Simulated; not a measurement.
# Pt2LaGe2, HSE06: a self-consistent calculation at fixed positions

Program: an electronic-structure code (development build), plane waves with its own PAW datasets. The cell is a known structure type with other elements put in, at an estimated volume. It was generated, and needn't be a real material.

## Input

Lengths are in Å, energies in eV and positions fractional. Keys for the starting density, mixing and convergence are left out.

```yaml
crystal:
  lattice:
    - [0.0, 4.331009, 0.0]
    - [4.331009, 0.0, 0.0]
    - [2.165504, 2.165504, -5.068235]
  atoms:
    - { symbol: Pt, position: [0.75, 0.25, 0.5] }
    - { symbol: Pt, position: [0.25, 0.75, 0.5] }
    - { symbol: La, position: [0.0, 0.0, 0.0] }
    - { symbol: Ge, position: [0.369, 0.369, 0.262] }
    - { symbol: Ge, position: [0.631, 0.631, 0.738] }
kpoints:
  mp_grid: { grid: [3, 3, 2], shift: [0, 0, 0] }
magnetization:
  spin_polarized: false
scf:
  occupations: { method: cold, width: 0.0825 }
hamiltonian:
  pseudopotentials: { kind: paw }
  xc: hse06
basis:
  ecutwfc: 420
```

## Result

The hybrid ran on the mesh above. Its free energy and density were then corrected to a 5×5×4 mesh, by adding the change that a PBE run showed between the two meshes.

- Free energy: -39901.4538 eV per cell, -7980.2908 eV per atom (its zero depends on the PAW datasets)
- Valence electrons: 75
- k-points at the start of the run: 8
- Spin: not polarised

Electrons near each atom are the smooth valence density's integral over a sphere (radii in Å: Pt 1.40, La 1.40, Ge 1.40). The spheres may overlap, only waves up to 11 Å⁻¹ are summed, and the values aren't ionic charges.

| Atom | Electrons |
|---|---|
| Pt 1 | 17.26 |
| Pt 2 | 17.26 |
| La 3 | 8.15 |
| Ge 4 | 13.31 |
| Ge 5 | 13.31 |

Long-wave Fourier components of the smooth valence density, as its integral over the cell times exp(-iG·r), in electrons:

| h k l | d, Å | Re | Im |
|---|---|---|---|
| 0 0 1 | 5.068 | -24.4 | 0.00 |
| 0 1 0 | 3.983 | -9.19 | 0.00 |
| 0 1 1 | 3.983 | -9.19 | 0.00 |
| 1 0 0 | 3.983 | -9.19 | 0.00 |
| 1 0 1 | 3.983 | -9.19 | 0.00 |
| 1 -1 0 | 3.062 | 1.30 | 0.00 |
| 1 1 1 | 3.062 | 1.32 | 0.00 |
| 0 1 2 | 2.664 | 17.2 | 0.00 |
| 1 0 2 | 2.664 | 17.2 | 0.00 |
| 0 1 -1 | 2.664 | 17.2 | 0.00 |
| 1 0 -1 | 2.664 | 17.2 | 0.00 |
| 1 -1 1 | 2.621 | 20.6 | 0.00 |
| 1 -1 -1 | 2.621 | 20.6 | 0.00 |
| 1 1 0 | 2.621 | 20.6 | 0.00 |

This state isn't known to be the ground state.
